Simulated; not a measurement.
# Mn2O4, a composed functional: a self-consistent calculation at fixed positions

Program: an electronic-structure code (development build), plane waves with its own PAW datasets. The cell is strained, with displaced atoms. It was generated, and needn't be a real material.

## Input

Lengths are in Å, energies in eV and positions fractional. Keys for the starting density, mixing and convergence are left out.

```yaml
crystal:
  lattice:
    - [4.392922, 0.027111, -0.15986]
    - [0.027111, 4.150142, -0.06338]
    - [-0.104272, -0.041341, 2.878567]
  atoms:
    - { symbol: Mn, position: [0.00359, 0.996032, 0.993181], spin: 4.5 }
    - { symbol: Mn, position: [0.504178, 0.506822, 0.484457], spin: -4.5 }
    - { symbol: O, position: [0.306274, 0.296682, 0.982496] }
    - { symbol: O, position: [0.193098, 0.799737, 0.519799] }
    - { symbol: O, position: [0.710864, 0.688751, 0.006624] }
    - { symbol: O, position: [0.818499, 0.194701, 0.489158] }
kpoints:
  mp_grid: { grid: [3, 3, 4], shift: [0, 0, 0] }
magnetization:
  spin_polarized: true
scf:
  occupations: { method: fermi_dirac, width: 0.0181 }
hamiltonian:
  pseudopotentials: { kind: paw }
  xc: { exchange: pbesol, correlation: pbesol, exx: { coeff: 0.43 } }
basis:
  ecutwfc: 420
```

## Result

The hybrid ran on the mesh above. Its free energy and density were then corrected to a 4×4×6 mesh, by adding the change that a PBEsol run showed between the two meshes.

- Free energy: -10020.7752 eV per cell, -1670.1292 eV per atom (its zero depends on the PAW datasets)
- Valence electrons: 54
- k-points at the start of the run: 19
- Spin: collinear
- Total spin moment of the cell: about 0.0 μB

Electrons near each atom are the smooth valence density's integral over a sphere (radii in Å: Mn 1.40, O 0.95). The spheres may overlap, only waves up to 11 Å⁻¹ are summed, and the values aren't ionic charges. The spin moments are the program's own, from other spheres that don't overlap.

| Atom | Electrons | Spin moment, μB |
|---|---|---|
| Mn 1 | 16.39 | 2.57 |
| Mn 2 | 16.03 | -2.61 |
| O 3 | 5.84 | 0.02 |
| O 4 | 5.90 | 0.01 |
| O 5 | 5.87 | 0.01 |
| O 6 | 5.87 | 0.01 |

Long-wave Fourier components of the smooth valence density, as its integral over the cell times exp(-iG·r), in electrons:

| h k l | d, Å | Re | Im |
|---|---|---|---|
| 1 0 0 | 4.384 | 0.95 | 0.06 |
| 0 1 0 | 4.149 | -0.08 | 0.68 |
| 1 1 0 | 3.030 | 21.9 | -0.78 |
| 1 -1 0 | 2.997 | 22.2 | -0.83 |
| 0 0 1 | 2.872 | 0.05 | 0.01 |
| 1 0 -1 | 2.486 | 11.1 | -1.39 |
| 0 1 -1 | 2.394 | 12.4 | -1.48 |
| 0 1 1 | 2.330 | 11.9 | 0.92 |
| 1 0 1 | 2.327 | 13.1 | 0.95 |
| 2 0 0 | 2.192 | 5.68 | 0.16 |
| 1 1 -1 | 2.163 | -11.7 | 1.14 |
| 1 -1 -1 | 2.104 | 10.9 | -1.05 |
| 0 2 0 | 2.074 | 5.33 | -0.91 |
| 1 -1 1 | 2.045 | 11.4 | -1.74 |

This state isn't known to be the ground state.
